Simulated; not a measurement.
# HoCo6S8, r2SCAN: a self-consistent calculation at fixed positions

Program: an electronic-structure code (development build), plane waves with its own PAW datasets. The cell is a known structure type with other elements put in, at an estimated volume. It was generated, and needn't be a real material.

## Input

Lengths are in Å, energies in eV and positions fractional. Keys for the starting density, mixing and convergence are left out.

```yaml
crystal:
  lattice:
    - [4.362117, 2.518466, 3.621961]
    - [-4.362117, 2.518466, 3.621961]
    - [0.0, -5.036942, 3.621961]
  atoms:
    - { symbol: Ho, position: [0.0, 0.0, 0.0], spin: 4.0 }
    - { symbol: Co, position: [0.42039, 0.22306, 0.56021], spin: -3.0 }
    - { symbol: Co, position: [0.56021, 0.42039, 0.22306], spin: -3.0 }
    - { symbol: Co, position: [0.22306, 0.56021, 0.42039], spin: -3.0 }
    - { symbol: Co, position: [0.57961, 0.77694, 0.43979], spin: -3.0 }
    - { symbol: Co, position: [0.43979, 0.57961, 0.77694], spin: -3.0 }
    - { symbol: Co, position: [0.77694, 0.43979, 0.57961], spin: -3.0 }
    - { symbol: S, position: [0.1274, 0.3688, 0.7536] }
    - { symbol: S, position: [0.7536, 0.1274, 0.3688] }
    - { symbol: S, position: [0.3688, 0.7536, 0.1274] }
    - { symbol: S, position: [0.8726, 0.6312, 0.2464] }
    - { symbol: S, position: [0.2464, 0.8726, 0.6312] }
    - { symbol: S, position: [0.6312, 0.2464, 0.8726] }
    - { symbol: S, position: [0.2377, 0.2377, 0.2377] }
    - { symbol: S, position: [0.7623, 0.7623, 0.7623] }
kpoints:
  mp_grid: { grid: [3, 3, 3], shift: [0.0, 0.0, 0.0] }
magnetization:
  spin_polarized: true
scf:
  occupations: { method: fermi_dirac, width: 0.02 }
hamiltonian:
  pseudopotentials: { kind: paw }
  xc: r2scan
basis:
  ecutwfc: 500
```

## Result

- Free energy: -49375.7858 eV per cell, -3291.7191 eV per atom (its zero depends on the PAW datasets)
- Energy extrapolated to zero smearing: -49375.7811 eV per cell
- Valence electrons: 171
- k-points at the start of the run: 14 (the crystal's symmetry wasn't imposed)
- Spin: collinear
- Total spin moment of the cell: about -8.4 μB

Electrons near each atom are the smooth valence density's integral over a sphere (radii in Å: Ho 1.40, Co 1.39, S 1.32). The spheres may overlap, only waves up to 11 Å⁻¹ are summed, and the values aren't ionic charges. The spin moments are the program's own, from other spheres that don't overlap.

| Atom | Electrons | Spin moment, μB |
|---|---|---|
| Ho 1 | 18.78 | 3.82 |
| Co 2 | 16.81 | -1.92 |
| Co 3 | 16.81 | -1.94 |
| Co 4 | 16.82 | -1.85 |
| Co 5 | 16.81 | -1.88 |
| Co 6 | 16.81 | -1.85 |
| Co 7 | 16.81 | -1.91 |
| S 8 | 5.43 | -0.10 |
| S 9 | 5.43 | -0.10 |
| S 10 | 5.43 | -0.08 |
| S 11 | 5.43 | -0.08 |
| S 12 | 5.43 | -0.07 |
| S 13 | 5.43 | -0.09 |
| S 14 | 5.48 | -0.09 |
| S 15 | 5.48 | -0.09 |

Long-wave Fourier components of the smooth valence density, as its integral over the cell times exp(-iG·r), in electrons:

| h k l | d, Å | Re | Im |
|---|---|---|---|
| 0 0 1 | 6.203 | -31.7 | 0.00 |
| 1 0 0 | 6.203 | -31.7 | 0.00 |
| 0 1 0 | 6.203 | -31.7 | 0.01 |
| 1 0 1 | 4.411 | 28.8 | 0.00 |
| 0 1 1 | 4.411 | 28.8 | 0.00 |
| 1 1 0 | 4.411 | 28.8 | 0.00 |
| 1 -1 0 | 4.362 | 26.0 | 0.01 |
| 0 1 -1 | 4.362 | 26.0 | -0.01 |
| 1 0 -1 | 4.362 | 26.0 | 0.01 |
| 1 1 1 | 3.622 | 36.7 | 0.01 |
| 1 -1 1 | 3.568 | 22.0 | 0.00 |
| 1 -1 -1 | 3.568 | 22.0 | -0.01 |
| 1 1 -1 | 3.568 | 22.0 | -0.01 |
| 0 0 2 | 3.102 | 10.4 | 0.01 |

This state isn't known to be the ground state. An open f shell has many self-consistent states, and a run often ends in a higher one.
